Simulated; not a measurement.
# Ba2Cr2S6, r2SCAN: a self-consistent calculation at fixed positions

Program: an electronic-structure code (development build), plane waves with its own PAW datasets. The cell is a known structure type with other elements put in, at an estimated volume. It was generated, and needn't be a real material.

## Input

Lengths are in Å, energies in eV and positions fractional. Keys for the starting density, mixing and convergence are left out.

```yaml
crystal:
  lattice:
    - [4.53096111, 0.0, 0.0]
    - [0.0243647, 9.06190041, 0.0]
    - [0.01218235, 0.01214865, 4.5309274]
  atoms:
    - { symbol: Ba, position: [0.0, 0.0, 0.0] }
    - { symbol: Ba, position: [0.0, 0.5, 0.0] }
    - { symbol: Cr, position: [0.4864, 0.2432, 0.4864] }
    - { symbol: Cr, position: [0.4864, 0.7432, 0.4864] }
    - { symbol: S, position: [0.5093, 0.25465, 0.0181] }
    - { symbol: S, position: [0.5093, 0.75465, 0.0181] }
    - { symbol: S, position: [0.0181, 0.25465, 0.5093] }
    - { symbol: S, position: [0.0181, 0.75465, 0.5093] }
    - { symbol: S, position: [0.5093, 0.00905, 0.5093] }
    - { symbol: S, position: [0.5093, 0.50905, 0.5093] }
kpoints:
  mp_grid: { grid: [4, 2, 4], shift: [0.0, 0.5, 0.0] }
magnetization:
  spin_polarized: true
scf:
  occupations: { method: cold, width: 0.089 }
hamiltonian:
  pseudopotentials: { kind: paw }
  xc: r2scan
basis:
  ecutwfc: 500
```

## Result

- Free energy: -24140.7133 eV per cell, -2414.0713 eV per atom (its zero depends on the PAW datasets)
- Energy extrapolated to zero smearing: -24140.7181 eV per cell
- Valence electrons: 84
- k-points at the start of the run: 16 (the crystal's symmetry wasn't imposed)
- Spin: collinear
- Total spin moment of the cell: about 0.0 μB

Electrons near each atom are the smooth valence density's integral over a sphere (radii in Å: Ba 1.40, Cr 1.40, S 1.32). The spheres may overlap, only waves up to 11 Å⁻¹ are summed, and the values aren't ionic charges. The spin moments are the program's own, from other spheres that don't overlap.

| Atom | Electrons | Spin moment, μB |
|---|---|---|
| Ba 1 | 7.41 | 0.00 |
| Ba 2 | 7.41 | 0.00 |
| Cr 3 | 14.12 | -2.07 |
| Cr 4 | 14.12 | 2.07 |
| S 5 | 5.55 | 0.06 |
| S 6 | 5.55 | -0.06 |
| S 7 | 5.55 | 0.06 |
| S 8 | 5.55 | -0.06 |
| S 9 | 5.58 | -0.04 |
| S 10 | 5.58 | 0.04 |

Long-wave Fourier components of the smooth valence density, as its integral over the cell times exp(-iG·r), in electrons:

| h k l | d, Å | Re | Im |
|---|---|---|---|
| 0 2 0 | 4.531 | -19.3 | -1.96 |
| 1 0 0 | 4.531 | -19.4 | -1.96 |
| 0 0 1 | 4.531 | -19.4 | -1.96 |
| 1 2 0 | 3.208 | 21.0 | 4.81 |
| 0 2 1 | 3.208 | 21.0 | 4.81 |
| 1 0 1 | 3.208 | 21.0 | 4.83 |
| 1 -2 0 | 3.200 | 21.1 | 0.00 |
| 0 2 -1 | 3.200 | 21.1 | 0.00 |
| 1 0 -1 | 3.200 | 21.1 | 0.00 |
| 1 2 1 | 2.623 | 0.57 | -7.41 |
| 1 -2 1 | 2.614 | 0.25 | -2.49 |
| 1 2 -1 | 2.614 | 0.25 | -2.48 |
| 1 -2 -1 | 2.614 | 0.25 | 2.48 |
| 0 4 0 | 2.265 | 25.9 | 1.34 |

This state isn't known to be the ground state.
